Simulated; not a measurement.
# Ge8Zr2Cl2, r2SCAN: a self-consistent calculation at fixed positions

Program: an electronic-structure code (development build), plane waves with its own PAW datasets. The cell is a stack of two films. It was generated, and needn't be a real material.

## Input

Lengths are in Å, energies in eV and positions fractional. Keys for the starting density, mixing and convergence are left out.

```yaml
crystal:
  lattice:
    - [3.790012, 0.042367, -0.004247]
    - [1.03215, 7.520429, -0.322372]
    - [-0.00951, -0.358333, 8.2312]
  atoms:
    - { symbol: Ge, position: [0.453392, 0.60699, 0.311282] }
    - { symbol: Ge, position: [0.005684, 0.561814, 0.122062] }
    - { symbol: Zr, position: [0.854854, 0.894897, 0.320805] }
    - { symbol: Zr, position: [0.639229, 0.288055, 0.09958] }
    - { symbol: Ge, position: [0.143212, 0.212579, 0.324597] }
    - { symbol: Ge, position: [0.270778, 0.958257, 0.101708] }
    - { symbol: Ge, position: [0.894239, 0.97751, 0.629806] }
    - { symbol: Ge, position: [0.357599, 0.001921, 0.829198] }
    - { symbol: Ge, position: [0.935723, 0.629913, 0.797625] }
    - { symbol: Ge, position: [0.423, 0.435807, 0.617252] }
    - { symbol: Cl, position: [0.847587, 0.314861, 0.833889] }
    - { symbol: Cl, position: [0.387893, 0.747924, 0.589308] }
kpoints:
  mp_grid: { grid: [5, 3, 3], shift: [0.0, 0.5, 0.0] }
magnetization:
  spin_polarized: false
scf:
  occupations: { method: fermi_dirac }
  lower_state_search: "off"
hamiltonian:
  pseudopotentials: { kind: paw }
  xc: r2scan
basis:
  ecutwfc: 500
```

## Result

- Free energy: -44976.4620 eV per cell, -3748.0385 eV per atom (its zero depends on the PAW datasets)
- Energy extrapolated to zero smearing: -44976.3843 eV per cell
- Valence electrons: 150
- k-points at the start of the run: 23
- Spin: not polarised

Electrons near each atom are the smooth valence density's integral over a sphere (radii in Å: Ge 1.40, Zr 1.40, Cl 1.28). The spheres may overlap, only waves up to 11 Å⁻¹ are summed, and the values aren't ionic charges.

| Atom | Electrons |
|---|---|
| Ge 1 | 13.17 |
| Ge 2 | 13.16 |
| Zr 3 | 10.14 |
| Zr 4 | 10.15 |
| Ge 5 | 13.00 |
| Ge 6 | 13.21 |
| Ge 7 | 13.11 |
| Ge 8 | 13.07 |
| Ge 9 | 12.79 |
| Ge 10 | 12.80 |
| Cl 11 | 6.43 |
| Cl 12 | 6.46 |

Long-wave Fourier components of the smooth valence density, as its integral over the cell times exp(-iG·r), in electrons:

| h k l | d, Å | Re | Im |
|---|---|---|---|
| 0 0 1 | 8.208 | 2.51 | -5.63 |
| 0 1 0 | 7.487 | 1.68 | 6.51 |
| 0 1 -1 | 5.785 | 4.53 | -7.74 |
| 0 1 1 | 5.309 | -2.53 | 0.24 |
| 0 0 2 | 4.104 | -28.9 | -13.3 |
| 1 0 0 | 3.749 | 6.96 | -12.9 |
| 0 2 0 | 3.744 | 25.8 | -4.18 |
| 0 1 -2 | 3.737 | 1.66 | -10.7 |
| 1 1 0 | 3.569 | 3.95 | -3.22 |
| 0 2 -1 | 3.523 | 12.2 | -18.3 |
| 0 1 2 | 3.475 | 3.32 | -0.90 |
| 1 0 1 | 3.423 | -1.58 | -2.01 |
| 1 0 -1 | 3.397 | 14.8 | -0.87 |
| 1 1 -1 | 3.312 | -8.79 | -10.1 |

This state isn't known to be the ground state.
